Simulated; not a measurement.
# B2Cr, r2SCAN: a self-consistent calculation at fixed positions

Program: an electronic-structure code (development build), plane waves with its own PAW datasets. The cell is a known structure type with other elements put in, then strained and with its atoms displaced. It was generated, and needn't be a real material.

## Input

Lengths are in Å, energies in eV and positions fractional. Keys for the starting density, mixing and convergence are left out.

```yaml
crystal:
  lattice:
    - [2.840866, -0.011075, 0.013774]
    - [-1.430024, 2.472672, 0.001088]
    - [0.01625, 0.010864, 3.328038]
  atoms:
    - { symbol: B, position: [0.292795, 0.663955, 0.509949] }
    - { symbol: B, position: [0.677514, 0.318439, 0.512676] }
    - { symbol: Cr, position: [0.005244, 0.013618, 0.997142] }
kpoints:
  mp_grid: { grid: [7, 7, 5], shift: [0.0, 0.5, 0.0] }
magnetization:
  spin_polarized: false
scf:
  occupations: { method: fermi_dirac }
  lower_state_search: "off"
hamiltonian:
  pseudopotentials: { kind: paw }
  xc: r2scan
basis:
  ecutwfc: 500
```

## Result

- Free energy: -3695.8319 eV per cell, -1231.9440 eV per atom (its zero depends on the PAW datasets)
- Energy extrapolated to zero smearing: -3695.7906 eV per cell
- Valence electrons: 20
- k-points at the start of the run: 123
- Spin: not polarised

Electrons near each atom are the smooth valence density's integral over a sphere (radii in Å: B 1.15, Cr 1.40). The spheres may overlap, only waves up to 11 Å⁻¹ are summed, and the values aren't ionic charges.

| Atom | Electrons |
|---|---|
| B 1 | 3.75 |
| B 2 | 3.75 |
| Cr 3 | 13.88 |

Long-wave Fourier components of the smooth valence density, as its integral over the cell times exp(-iG·r), in electrons:

| h k l | d, Å | Re | Im |
|---|---|---|---|
| 0 0 1 | 3.328 | 6.72 | 0.43 |
| 1 -1 0 | 2.470 | 6.68 | 0.38 |
| 0 1 0 | 2.467 | 7.10 | -0.76 |
| 1 0 0 | 2.454 | 7.37 | -0.34 |
| 1 -1 1 | 1.988 | 7.31 | 0.44 |
| 0 1 1 | 1.988 | 7.02 | -0.44 |
| 1 0 1 | 1.986 | 6.83 | -0.09 |
| 1 -1 -1 | 1.979 | 7.25 | 0.30 |
| 0 1 -1 | 1.976 | 6.91 | -0.61 |
| 1 0 -1 | 1.964 | 6.72 | -0.28 |
| 0 0 2 | 1.664 | 5.69 | 0.10 |
| 1 -2 0 | 1.428 | 4.10 | 0.56 |
| 2 -1 0 | 1.420 | 4.02 | 0.08 |
| 1 1 0 | 1.419 | 3.90 | -0.49 |

This state isn't known to be the ground state.
